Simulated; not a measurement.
# As2CaAg2, PBE: a self-consistent calculation at fixed positions

Program: an electronic-structure code (development build), plane waves with its own PAW datasets. The cell is a known structure type with other elements put in, then strained and with its atoms displaced. It was generated, and needn't be a real material.

## Input

Lengths are in Å, energies in eV and positions fractional. Keys for the starting density, mixing and convergence are left out.

```yaml
crystal:
  lattice:
    - [4.267819, 0.030795, -0.067156]
    - [-2.10724, 3.730574, 0.015315]
    - [-0.113111, -0.035519, 7.479853]
  atoms:
    - { symbol: As, position: [0.349063, 0.684566, 0.271783] }
    - { symbol: As, position: [0.719608, 0.357452, 0.747504] }
    - { symbol: Ca, position: [0.982526, 0.96761, 0.994389] }
    - { symbol: Ag, position: [0.33873, 0.671201, 0.635867] }
    - { symbol: Ag, position: [0.62393, 0.280579, 0.369935] }
kpoints:
  mp_grid: { grid: [5, 5, 3], shift: [0.0, 0.0, 0.0] }
magnetization:
  spin_polarized: false
scf:
  occupations: { method: fermi_dirac, width: 0.1085 }
  lower_state_search: "off"
hamiltonian:
  pseudopotentials: { kind: paw }
  xc: pbe
basis:
  ecutwfc: 420
```

## Result

- Free energy: -26711.4699 eV per cell, -5342.2940 eV per atom (its zero depends on the PAW datasets)
- Energy extrapolated to zero smearing: -26711.4039 eV per cell
- Valence electrons: 78
- k-points at the start of the run: 38
- Spin: not polarised

Electrons near each atom are the smooth valence density's integral over a sphere (radii in Å: As 1.40, Ca 1.40, Ag 1.40). The spheres may overlap, only waves up to 11 Å⁻¹ are summed, and the values aren't ionic charges.

| Atom | Electrons |
|---|---|
| As 1 | 14.11 |
| As 2 | 14.07 |
| Ca 3 | 8.38 |
| Ag 4 | 18.10 |
| Ag 5 | 18.14 |

Long-wave Fourier components of the smooth valence density, as its integral over the cell times exp(-iG·r), in electrons:

| h k l | d, Å | Re | Im |
|---|---|---|---|
| 0 0 1 | 7.477 | -17.0 | 0.88 |
| 0 1 0 | 3.746 | -14.9 | 1.42 |
| 0 0 2 | 3.739 | -18.8 | 3.30 |
| 1 0 0 | 3.730 | -20.1 | 0.56 |
| 1 -1 0 | 3.685 | -21.7 | 1.00 |
| 1 0 -1 | 3.380 | 21.9 | -3.27 |
| 0 1 -1 | 3.361 | 13.2 | 6.54 |
| 0 1 1 | 3.337 | 11.9 | -3.94 |
| 1 -1 -1 | 3.334 | 16.1 | -0.83 |
| 1 0 1 | 3.296 | 14.4 | 8.72 |
| 1 -1 1 | 3.277 | 16.4 | -2.57 |
| 1 0 -2 | 2.683 | 28.9 | 2.72 |
| 0 1 -2 | 2.658 | -3.55 | -3.34 |
| 1 -1 -2 | 2.654 | -0.37 | -0.38 |

This state isn't known to be the ground state.
